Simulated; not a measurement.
# Sr2MoAlN6, PBE +U: a self-consistent calculation at fixed positions

Program: an electronic-structure code (development build), plane waves with its own PAW datasets. The cell is a known structure type with other elements put in, then strained and with its atoms displaced. It was generated, and needn't be a real material.

## Input

Lengths are in Å, energies in eV and positions fractional. Keys for the starting density, mixing and convergence are left out.

```yaml
crystal:
  lattice:
    - [0.104471, 5.43618, -0.083358]
    - [5.658862, 0.104105, 0.076521]
    - [2.825278, 2.828783, -3.893574]
  atoms:
    - { symbol: Sr, position: [0.24509, 0.742453, 0.502333] }
    - { symbol: Sr, position: [0.734313, 0.242986, 0.51961] }
    - { symbol: Mo, position: [0.005801, 0.999419, 0.999035], spin: 2.0 }
    - { symbol: Al, position: [0.510206, 0.510446, 0.990366] }
    - { symbol: "N", position: [0.24411, 0.232843, 0.521248] }
    - { symbol: "N", position: [0.744436, 0.764203, 0.486101] }
    - { symbol: "N", position: [0.215019, 0.280736, 0.003896] }
    - { symbol: "N", position: [0.787646, 0.735637, 0.00284] }
    - { symbol: "N", position: [0.270354, 0.785258, 0.980141] }
    - { symbol: "N", position: [0.727157, 0.214252, 0.012481] }
kpoints:
  mp_grid: { grid: [4, 4, 5], shift: [0.5, 0.5, 0.5] }
magnetization:
  spin_polarized: true
scf:
  occupations: { method: fermi_dirac }
hamiltonian:
  pseudopotentials: { kind: paw }
  xc: pbe
  hubbard:
    projectors: all-electron-ortho-atomic
    sites:
      - { species: Mo, l: d, u_eff: 0.72 }
      - { species: "N", l: p, u_eff: 0.0 }
    v: [{ species: [Mo, "N"], l: [d, p], v: 1.16, r_cut: 2.209 }]
basis:
  ecutwfc: 420
```

## Result

- Free energy: -14887.3711 eV per cell, -1488.7371 eV per atom (its zero depends on the PAW datasets)
- Energy extrapolated to zero smearing: -14887.2490 eV per cell
- Valence electrons: 67
- k-points at the start of the run: 40
- Spin: collinear
- Total spin moment of the cell: about -1.9 μB

Electrons near each atom are the smooth valence density's integral over a sphere (radii in Å: Sr 1.40, Mo 1.40, Al 1.40, N 1.02). The spheres may overlap, only waves up to 11 Å⁻¹ are summed, and the values aren't ionic charges. The spin moments are the program's own, from other spheres that don't overlap.

| Atom | Electrons | Spin moment, μB |
|---|---|---|
| Sr 1 | 8.16 | -0.01 |
| Sr 2 | 8.17 | -0.01 |
| Mo 3 | 14.34 | 0.03 |
| Al 4 | 3.15 | 0.00 |
| N 5 | 4.87 | -0.18 |
| N 6 | 4.87 | -0.21 |
| N 7 | 4.77 | -0.28 |
| N 8 | 4.83 | -0.38 |
| N 9 | 4.92 | -0.20 |
| N 10 | 4.84 | -0.23 |

Long-wave Fourier components of the smooth valence density, as its integral over the cell times exp(-iG·r), in electrons:

| h k l | d, Å | Re | Im |
|---|---|---|---|
| 0 1 0 | 4.637 | 10.6 | 0.21 |
| 1 0 1 | 4.519 | 11.2 | -0.39 |
| 0 1 1 | 4.511 | 9.60 | 0.20 |
| 1 0 0 | 4.389 | 9.16 | -0.34 |
| 1 1 1 | 3.994 | 6.28 | 0.24 |
| 0 0 1 | 3.888 | 6.52 | 1.17 |
| 1 -1 0 | 3.844 | 5.88 | -0.12 |
| 0 2 1 | 2.827 | 10.4 | 0.86 |
| 1 -1 1 | 2.792 | 9.28 | -0.72 |
| 1 1 2 | 2.789 | 9.44 | 0.65 |
| 1 1 0 | 2.782 | 9.01 | 0.80 |
| 2 0 1 | 2.716 | 9.65 | 0.30 |
| 1 -1 -1 | 2.678 | 8.26 | 0.51 |
| 1 2 1 | 2.429 | 9.32 | -0.02 |

This state isn't known to be the ground state.
